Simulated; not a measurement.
# Sr2MoMgO5, r2SCAN: a self-consistent calculation at fixed positions

Program: an electronic-structure code (development build), plane waves with its own PAW datasets. The cell is a crystal's, with a point defect. It was generated, and needn't be a real material.

## Input

Lengths are in Å, energies in eV and positions fractional. Keys for the starting density, mixing and convergence are left out.

```yaml
crystal:
  lattice:
    - [-0.13136, 5.759735, 0.081314]
    - [5.753407, -0.131755, 0.060921]
    - [2.765726, 2.755531, -3.986669]
  atoms:
    - { symbol: Sr, position: [0.317356, 0.797381, 0.47445] }
    - { symbol: Sr, position: [0.752299, 0.240192, 0.478546] }
    - { symbol: Mo, position: [0.061382, 0.046657, 0.93433] }
    - { symbol: Mg, position: [0.471191, 0.52972, 0.051313] }
    - { symbol: O, position: [0.302971, 0.219794, 0.461962] }
    - { symbol: O, position: [0.709331, 0.796108, 0.518095] }
    - { symbol: O, position: [0.213127, 0.248957, 0.076585] }
    - { symbol: O, position: [0.821617, 0.76967, 0.981803] }
    - { symbol: O, position: [0.268312, 0.76302, 0.011131] }
kpoints:
  mp_grid: { grid: [4, 4, 5], shift: [0.0, 0.5, 0.5] }
magnetization:
  spin_polarized: false
scf:
  occupations: { method: fermi_dirac }
  lower_state_search: "off"
hamiltonian:
  pseudopotentials: { kind: paw }
  xc: r2scan
basis:
  ecutwfc: 500
```

## Result

- Free energy: -16854.2825 eV per cell, -1872.6981 eV per atom (its zero depends on the PAW datasets)
- Energy extrapolated to zero smearing: -16854.1937 eV per cell
- Valence electrons: 74
- k-points at the start of the run: 40
- Spin: not polarised

Electrons near each atom are the smooth valence density's integral over a sphere (radii in Å: Sr 1.40, Mo 1.40, Mg 1.40, O 0.95). The spheres may overlap, only waves up to 11 Å⁻¹ are summed, and the values aren't ionic charges.

| Atom | Electrons |
|---|---|
| Sr 1 | 8.09 |
| Sr 2 | 8.06 |
| Mo 3 | 12.91 |
| Mg 4 | 10.28 |
| O 5 | 5.81 |
| O 6 | 5.64 |
| O 7 | 5.67 |
| O 8 | 5.71 |
| O 9 | 5.72 |

Long-wave Fourier components of the smooth valence density, as its integral over the cell times exp(-iG·r), in electrons:

| h k l | d, Å | Re | Im |
|---|---|---|---|
| 1 0 0 | 4.759 | -1.40 | -10.5 |
| 0 1 0 | 4.741 | 8.15 | 3.69 |
| 0 1 1 | 4.640 | -5.30 | 11.0 |
| 1 0 1 | 4.629 | 5.51 | -4.43 |
| 1 -1 0 | 4.163 | 18.6 | 3.13 |
| 0 0 1 | 4.056 | 8.72 | -3.37 |
| 1 1 1 | 3.975 | 11.3 | -1.00 |
| 1 -1 -1 | 2.912 | 16.5 | -0.03 |
| 1 -1 1 | 2.898 | 18.6 | 0.94 |
| 1 1 0 | 2.892 | 7.86 | -6.02 |
| 2 0 1 | 2.877 | 17.8 | -0.08 |
| 0 2 1 | 2.874 | 15.1 | -3.15 |
| 1 1 2 | 2.789 | 8.90 | -0.91 |
| 2 -1 0 | 2.506 | 0.59 | -3.43 |

This state isn't known to be the ground state.
